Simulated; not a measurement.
# V2Cl2O2, PBE: a self-consistent calculation at fixed positions

Program: an electronic-structure code (development build), plane waves with its own PAW datasets. The cell matches entry 2106692 of the Crystallography Open Database, at 1.017 times its volume per atom.

## Input

Lengths are in Å, energies in eV and positions fractional. Keys for the starting density, mixing and convergence are left out.

```yaml
crystal:
  lattice:
    - [3.801423, 0.0, 0.0]
    - [0.0, 3.318703, 0.0]
    - [0.0, 0.0, 7.95483]
  atoms:
    - { symbol: V, position: [0.0, 0.5, 0.1148] }
    - { symbol: V, position: [0.5, 0.0, 0.8852] }
    - { symbol: Cl, position: [0.0, 0.0, 0.3279] }
    - { symbol: Cl, position: [0.5, 0.5, 0.6721] }
    - { symbol: O, position: [0.0, 0.0, 0.9542] }
    - { symbol: O, position: [0.5, 0.5, 0.0458] }
kpoints:
  mp_grid: { grid: [5, 5, 3], shift: [0.0, 0.5, 0.0] }
magnetization:
  spin_polarized: false
scf:
  occupations: { method: fermi_dirac }
  lower_state_search: "off"
hamiltonian:
  pseudopotentials: { kind: paw }
  xc: pbe
basis:
  ecutwfc: 420
```

## Result

- Free energy: -9123.3794 eV per cell, -1520.5632 eV per atom (its zero depends on the PAW datasets)
- Energy extrapolated to zero smearing: -9123.2047 eV per cell
- Valence electrons: 52
- k-points at the start of the run: 18
- Spin: not polarised

Electrons near each atom are the smooth valence density's integral over a sphere (radii in Å: V 1.40, Cl 1.28, O 0.95). The spheres may overlap, only waves up to 11 Å⁻¹ are summed, and the values aren't ionic charges.

| Atom | Electrons |
|---|---|
| V 1 | 12.55 |
| V 2 | 12.55 |
| Cl 3 | 6.25 |
| Cl 4 | 6.25 |
| O 5 | 5.74 |
| O 6 | 5.74 |

Long-wave Fourier components of the smooth valence density, as its integral over the cell times exp(-iG·r), in electrons:

| h k l | d, Å | Re | Im |
|---|---|---|---|
| 0 0 1 | 7.955 | 23.0 | 0.00 |
| 0 0 2 | 3.977 | 5.71 | 0.00 |
| 1 0 1 | 3.430 | 0.00 | -16.4 |
| 1 0 -1 | 3.430 | 0.00 | 16.4 |
| 0 1 1 | 3.063 | 0.00 | 7.22 |
| 0 1 -1 | 3.063 | 0.00 | -7.22 |
| 1 0 2 | 2.748 | 0.00 | -5.83 |
| 1 0 -2 | 2.748 | 0.00 | 5.83 |
| 0 0 3 | 2.652 | 2.64 | 0.00 |
| 0 1 2 | 2.548 | 0.00 | 23.1 |
| 0 1 -2 | 2.548 | 0.00 | -23.1 |
| 1 1 0 | 2.500 | -1.48 | 0.00 |
| 1 -1 0 | 2.500 | -1.48 | 0.00 |
| 1 1 1 | 2.385 | -5.32 | 0.00 |

This state isn't known to be the ground state.
